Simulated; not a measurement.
# Se2PtRb2, a composed functional: a self-consistent calculation at fixed positions

Program: an electronic-structure code (development build), plane waves with its own PAW datasets. The cell is a known structure type with other elements put in, at an estimated volume. It was generated, and needn't be a real material.

## Input

Lengths are in Å, energies in eV and positions fractional. Keys for the starting density, mixing and convergence are left out.

```yaml
crystal:
  lattice:
    - [0.0, 0.0, 3.761806]
    - [5.10014, -3.787642, 1.880903]
    - [5.10014, 3.787642, -1.880903]
  atoms:
    - { symbol: Se, position: [0.705, 0.795, 0.205] }
    - { symbol: Se, position: [0.295, 0.205, 0.795] }
    - { symbol: Pt, position: [0.0, 0.0, 0.0] }
    - { symbol: Rb, position: [0.5, 0.685, 0.685] }
    - { symbol: Rb, position: [0.5, 0.315, 0.315] }
kpoints:
  mp_grid: { grid: [5, 3, 3], shift: [0.0, 0.0, 0.0] }
magnetization:
  spin_polarized: false
scf:
  occupations: { method: fermi_dirac }
  lower_state_search: "off"
hamiltonian:
  pseudopotentials: { kind: paw }
  xc:
    exchange: { pbe: { weight: 1.0, kappa: 0.496, mu: 0.1758 } }
    correlation: lyp
basis:
  ecutwfc: 420
```

## Result

- Free energy: -29789.1590 eV per cell, -5957.8318 eV per atom (its zero depends on the PAW datasets)
- Energy extrapolated to zero smearing: -29789.1585 eV per cell
- Valence electrons: 68
- k-points at the start of the run: 16
- Spin: not polarised

Electrons near each atom are the smooth valence density's integral over a sphere (radii in Å: Se 1.40, Pt 1.40, Rb 1.40). The spheres may overlap, only waves up to 11 Å⁻¹ are summed, and the values aren't ionic charges.

| Atom | Electrons |
|---|---|
| Se 1 | 15.22 |
| Se 2 | 15.22 |
| Pt 3 | 17.17 |
| Rb 4 | 7.44 |
| Rb 5 | 7.44 |

Long-wave Fourier components of the smooth valence density, as its integral over the cell times exp(-iG·r), in electrons:

| h k l | d, Å | Re | Im |
|---|---|---|---|
| 0 0 1 | 6.082 | 18.2 | 0.00 |
| 0 1 0 | 6.082 | 18.2 | 0.00 |
| 0 1 1 | 5.100 | 33.7 | 0.00 |
| 0 1 -1 | 3.788 | 2.52 | 0.00 |
| 1 0 -1 | 3.529 | -7.74 | 0.00 |
| 1 1 0 | 3.529 | -7.74 | 0.00 |
| 1 0 0 | 3.369 | -3.93 | 0.00 |
| 1 1 -1 | 3.369 | -3.93 | 0.00 |
| 0 1 2 | 3.102 | 25.3 | 0.00 |
| 0 2 1 | 3.102 | 25.3 | 0.00 |
| 0 0 2 | 3.041 | -13.4 | 0.00 |
| 0 2 0 | 3.041 | -13.4 | 0.00 |
| 1 0 -2 | 2.811 | 9.70 | 0.00 |
| 1 1 1 | 2.811 | 9.70 | 0.00 |

This state isn't known to be the ground state.
